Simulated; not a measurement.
# K2Br2O6, a composed functional: a self-consistent calculation at fixed positions

Program: an electronic-structure code (development build), plane waves with its own PAW datasets. The cell is a slab in vacuum. It was generated, and needn't be a real material.

## Input

Lengths are in Å, energies in eV and positions fractional. Keys for the starting density, mixing and convergence are left out.

```yaml
crystal:
  lattice:
    - [4.515426, 0.0, 0.0]
    - [0.69111, 6.553254, 0.0]
    - [0.0, 0.0, 13.151322]
  atoms:
    - { symbol: K, position: [0.998156, 0.888125, 0.056276] }
    - { symbol: K, position: [0.981824, 0.38711, 0.283815] }
    - { symbol: Br, position: [0.504601, 0.376321, 0.043173] }
    - { symbol: Br, position: [0.47182, 0.890566, 0.281871] }
    - { symbol: O, position: [0.531521, 0.748313, 0.179551] }
    - { symbol: O, position: [0.538703, 0.235688, 0.406802] }
    - { symbol: O, position: [0.120434, 0.479473, 0.050572] }
    - { symbol: O, position: [0.084171, 0.971988, 0.28487] }
    - { symbol: O, position: [0.576526, 0.235868, 0.164319] }
    - { symbol: O, position: [0.572835, 0.74191, 0.386754] }
kpoints:
  mp_grid: { grid: [4, 3, 1], shift: [0.5, 0.0, 0.0] }
magnetization:
  spin_polarized: false
scf:
  occupations: { method: fermi_dirac }
  lower_state_search: "off"
hamiltonian:
  pseudopotentials: { kind: paw }
  xc: { exchange: slater, correlation: vwn5 }
basis:
  ecutwfc: 420
```

## Result

- Free energy: -11697.7206 eV per cell, -1169.7721 eV per atom (its zero depends on the PAW datasets)
- Energy extrapolated to zero smearing: -11697.5296 eV per cell
- Valence electrons: 68
- k-points at the start of the run: 6
- Spin: not polarised

Electrons near each atom are the smooth valence density's integral over a sphere (radii in Å: K 1.40, Br 1.40, O 0.95). The spheres may overlap, only waves up to 11 Å⁻¹ are summed, and the values aren't ionic charges.

| Atom | Electrons |
|---|---|
| K 1 | 7.79 |
| K 2 | 7.81 |
| Br 3 | 6.49 |
| Br 4 | 7.67 |
| O 5 | 5.70 |
| O 6 | 5.15 |
| O 7 | 5.52 |
| O 8 | 5.54 |
| O 9 | 5.46 |
| O 10 | 5.53 |

Long-wave Fourier components of the smooth valence density, as its integral over the cell times exp(-iG·r), in electrons:

| h k l | d, Å | Re | Im |
|---|---|---|---|
| 0 0 1 | 13.151 | 11.5 | -45.0 |
| 0 0 2 | 6.576 | -5.22 | -2.31 |
| 0 1 0 | 6.553 | 0.79 | -0.26 |
| 0 1 1 | 5.865 | -3.86 | -3.28 |
| 0 1 -1 | 5.865 | -5.36 | 3.77 |
| 0 1 2 | 4.642 | -6.26 | 1.20 |
| 0 1 -2 | 4.642 | -6.71 | -4.19 |
| 1 0 0 | 4.490 | -6.62 | 1.01 |
| 0 0 3 | 4.384 | 11.9 | -8.90 |
| 1 0 1 | 4.250 | 8.85 | 1.54 |
| 1 0 -1 | 4.250 | 5.59 | -9.05 |
| 1 1 0 | 3.900 | 1.28 | 0.60 |
| 1 1 1 | 3.739 | -1.81 | 11.0 |
| 1 1 -1 | 3.739 | 11.0 | 9.68 |

This state isn't known to be the ground state.
